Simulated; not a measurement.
# Zn15O16, PBE: a self-consistent calculation at fixed positions

Program: an electronic-structure code (development build), plane waves with its own PAW datasets. The cell is a crystal's, with a point defect. It was generated, and needn't be a real material.

## Input

Lengths are in Å, energies in eV and positions fractional. Keys for the starting density, mixing and convergence are left out.

```yaml
crystal:
  lattice:
    - [6.55781762, 0.0, 0.0]
    - [-3.27890881, 5.67923665, 0.0]
    - [0.0, 0.0, 10.59087545]
  atoms:
    - { symbol: Zn, position: [0.166666667, 0.833333333, 0.5] }
    - { symbol: Zn, position: [0.166666667, 0.333333333, 0.0] }
    - { symbol: Zn, position: [0.166666667, 0.333333333, 0.5] }
    - { symbol: Zn, position: [0.666666667, 0.833333333, 0.0] }
    - { symbol: Zn, position: [0.666666667, 0.833333333, 0.5] }
    - { symbol: Zn, position: [0.666666667, 0.333333333, 0.0] }
    - { symbol: Zn, position: [0.666666667, 0.333333333, 0.5] }
    - { symbol: Zn, position: [0.333333333, 0.666666667, 0.25] }
    - { symbol: Zn, position: [0.333333333, 0.666666667, 0.75] }
    - { symbol: Zn, position: [0.333333333, 0.166666667, 0.25] }
    - { symbol: Zn, position: [0.333333333, 0.166666667, 0.75] }
    - { symbol: Zn, position: [0.833333333, 0.666666667, 0.25] }
    - { symbol: Zn, position: [0.833333333, 0.666666667, 0.75] }
    - { symbol: Zn, position: [0.833333333, 0.166666667, 0.25] }
    - { symbol: Zn, position: [0.833333333, 0.166666667, 0.75] }
    - { symbol: O, position: [0.166666667, 0.833333333, 0.199420785], spin: 0.5 }
    - { symbol: O, position: [0.166666667, 0.833333333, 0.6895] }
    - { symbol: O, position: [0.166666667, 0.333333333, 0.1895] }
    - { symbol: O, position: [0.166666667, 0.333333333, 0.6895] }
    - { symbol: O, position: [0.666666667, 0.833333333, 0.1895] }
    - { symbol: O, position: [0.666666667, 0.833333333, 0.6895] }
    - { symbol: O, position: [0.666666667, 0.333333333, 0.1895] }
    - { symbol: O, position: [0.666666667, 0.333333333, 0.6895] }
    - { symbol: O, position: [0.333333333, 0.666666667, 0.4395] }
    - { symbol: O, position: [0.342095389, 0.657904611, 0.936319374], spin: 0.5 }
    - { symbol: O, position: [0.333333333, 0.166666667, 0.4395] }
    - { symbol: O, position: [0.342095389, 0.184190778, 0.936319374], spin: 0.5 }
    - { symbol: O, position: [0.833333333, 0.666666667, 0.4395] }
    - { symbol: O, position: [0.815809222, 0.657904611, 0.936319374], spin: 0.5 }
    - { symbol: O, position: [0.833333333, 0.166666667, 0.4395] }
    - { symbol: O, position: [0.833333333, 0.166666667, 0.9395] }
kpoints:
  mp_grid: { grid: [3, 3, 2], shift: [0.0, 0.0, 0.5] }
magnetization:
  spin_polarized: true
scf:
  occupations: { method: fermi_dirac }
hamiltonian:
  pseudopotentials: { kind: paw }
  xc: pbe
basis:
  ecutwfc: 420
```

## Result

- Free energy: -58865.2734 eV per cell, -1898.8798 eV per atom (its zero depends on the PAW datasets)
- Energy extrapolated to zero smearing: -58865.1409 eV per cell
- Valence electrons: 276
- k-points at the start of the run: 4
- Spin: collinear

Electrons near each atom are the smooth valence density's integral over a sphere (radii in Å: Zn 1.40, O 0.95). The spheres may overlap, only waves up to 11 Å⁻¹ are summed, and the values aren't ionic charges. The spin moments are the program's own, from other spheres that don't overlap.

| Atom | Electrons | Spin moment, μB |
|---|---|---|
| Zn 1 | 11.67 | 0.00 |
| Zn 2 | 11.73 | 0.03 |
| Zn 3 | 11.67 | 0.00 |
| Zn 4 | 11.73 | 0.03 |
| Zn 5 | 11.67 | 0.00 |
| Zn 6 | 11.73 | 0.03 |
| Zn 7 | 11.67 | 0.00 |
| Zn 8 | 11.70 | 0.01 |
| Zn 9 | 11.69 | 0.01 |
| Zn 10 | 11.70 | 0.01 |
| Zn 11 | 11.69 | 0.01 |
| Zn 12 | 11.70 | 0.01 |
| Zn 13 | 11.69 | 0.01 |
| Zn 14 | 11.67 | 0.00 |
| Zn 15 | 11.67 | 0.00 |
| O 16 | 5.60 | 0.15 |
| O 17 | 5.68 | 0.03 |
| O 18 | 5.68 | 0.00 |
| O 19 | 5.69 | 0.01 |
| O 20 | 5.68 | 0.00 |
| O 21 | 5.69 | 0.01 |
| O 22 | 5.68 | 0.00 |
| O 23 | 5.69 | 0.01 |
| O 24 | 5.69 | 0.01 |
| O 25 | 5.58 | 0.30 |
| O 26 | 5.69 | 0.01 |
| O 27 | 5.58 | 0.30 |
| O 28 | 5.69 | 0.01 |
| O 29 | 5.58 | 0.30 |
| O 30 | 5.69 | 0.00 |
| O 31 | 5.68 | 0.02 |

Long-wave Fourier components of the smooth valence density, as its integral over the cell times exp(-iG·r), in electrons:

| h k l | d, Å | Re | Im |
|---|---|---|---|
| 0 0 1 | 10.591 | -11.9 | 0.19 |
| 0 1 0 | 5.679 | -6.30 | -9.64 |
| 1 0 0 | 5.679 | -6.30 | 9.64 |
| 1 -1 0 | 5.679 | 6.30 | 9.64 |
| 0 0 2 | 5.295 | -11.2 | 0.99 |
| 0 1 1 | 5.005 | -5.91 | -10.2 |
| 0 1 -1 | 5.005 | -6.45 | -9.08 |
| 1 0 1 | 5.005 | -6.45 | 9.08 |
| 1 0 -1 | 5.005 | -5.91 | 10.2 |
| 1 -1 1 | 5.005 | 5.91 | 10.2 |
| 1 -1 -1 | 5.005 | 6.45 | 9.08 |
| 0 1 2 | 3.873 | -5.62 | -9.49 |
| 0 1 -2 | 3.873 | -5.33 | -8.40 |
| 1 0 2 | 3.873 | -5.33 | 8.40 |

This state isn't known to be the ground state.
